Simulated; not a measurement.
# GeS4SrCa2, PBE: a self-consistent calculation at fixed positions

Program: an electronic-structure code (development build), plane waves with its own PAW datasets. The cell is a known structure type with other elements put in, at an estimated volume. It was generated, and needn't be a real material.

## Input

Lengths are in Å, energies in eV and positions fractional. Keys for the starting density, mixing and convergence are left out.

```yaml
crystal:
  lattice:
    - [-3.446618, 3.446618, 4.083573]
    - [3.446618, -3.446618, 4.083573]
    - [3.446618, 3.446618, -4.083573]
  atoms:
    - { symbol: Ge, position: [0.5, 0.5, 0.0] }
    - { symbol: S, position: [0.14205, 0.53335, 0.0] }
    - { symbol: S, position: [0.46665, 0.46665, 0.6087] }
    - { symbol: S, position: [0.53335, 0.14205, 0.0] }
    - { symbol: S, position: [0.85795, 0.85795, 0.3913] }
    - { symbol: Sr, position: [0.0, 0.0, 0.0] }
    - { symbol: Ca, position: [0.75, 0.25, 0.5] }
    - { symbol: Ca, position: [0.25, 0.75, 0.5] }
kpoints:
  mp_grid: { grid: [4, 4, 4], shift: [0.0, 0.0, 0.0] }
magnetization:
  spin_polarized: false
scf:
  occupations: { method: fermi_dirac }
  lower_state_search: "off"
hamiltonian:
  pseudopotentials: { kind: paw }
  xc: pbe
basis:
  ecutwfc: 420
```

## Result

- Free energy: -15090.8132 eV per cell, -1886.3517 eV per atom (its zero depends on the PAW datasets)
- Energy extrapolated to zero smearing: -15090.7839 eV per cell
- Valence electrons: 68
- k-points at the start of the run: 13
- Spin: not polarised

Electrons near each atom are the smooth valence density's integral over a sphere (radii in Å: Ge 1.40, S 1.32, Sr 1.40, Ca 1.40). The spheres may overlap, only waves up to 11 Å⁻¹ are summed, and the values aren't ionic charges.

| Atom | Electrons |
|---|---|
| Ge 1 | 13.13 |
| S 2 | 5.44 |
| S 3 | 5.44 |
| S 4 | 5.44 |
| S 5 | 5.44 |
| Sr 6 | 7.96 |
| Ca 7 | 8.65 |
| Ca 8 | 8.65 |

Long-wave Fourier components of the smooth valence density, as its integral over the cell times exp(-iG·r), in electrons:

| h k l | d, Å | Re | Im |
|---|---|---|---|
| 0 1 0 | 5.268 | -8.09 | 0.00 |
| 0 1 -1 | 5.268 | -8.09 | 0.00 |
| 1 0 0 | 5.268 | -8.09 | 0.00 |
| 1 0 -1 | 5.268 | -8.09 | 0.00 |
| 0 0 1 | 4.874 | 5.59 | 0.00 |
| 1 -1 0 | 4.874 | 5.59 | 0.00 |
| 1 1 -1 | 4.084 | -4.17 | 0.00 |
| 1 -1 1 | 3.447 | 17.7 | 0.00 |
| 1 -1 -1 | 3.447 | 17.7 | 0.00 |
| 0 2 -1 | 3.130 | 25.9 | -9.20 |
| 1 1 0 | 3.130 | 25.9 | 9.20 |
| 1 1 -2 | 3.130 | 25.9 | 9.20 |
| 2 0 -1 | 3.130 | 25.9 | -9.20 |
| 0 1 1 | 2.884 | -3.60 | -5.04 |

This state isn't known to be the ground state.
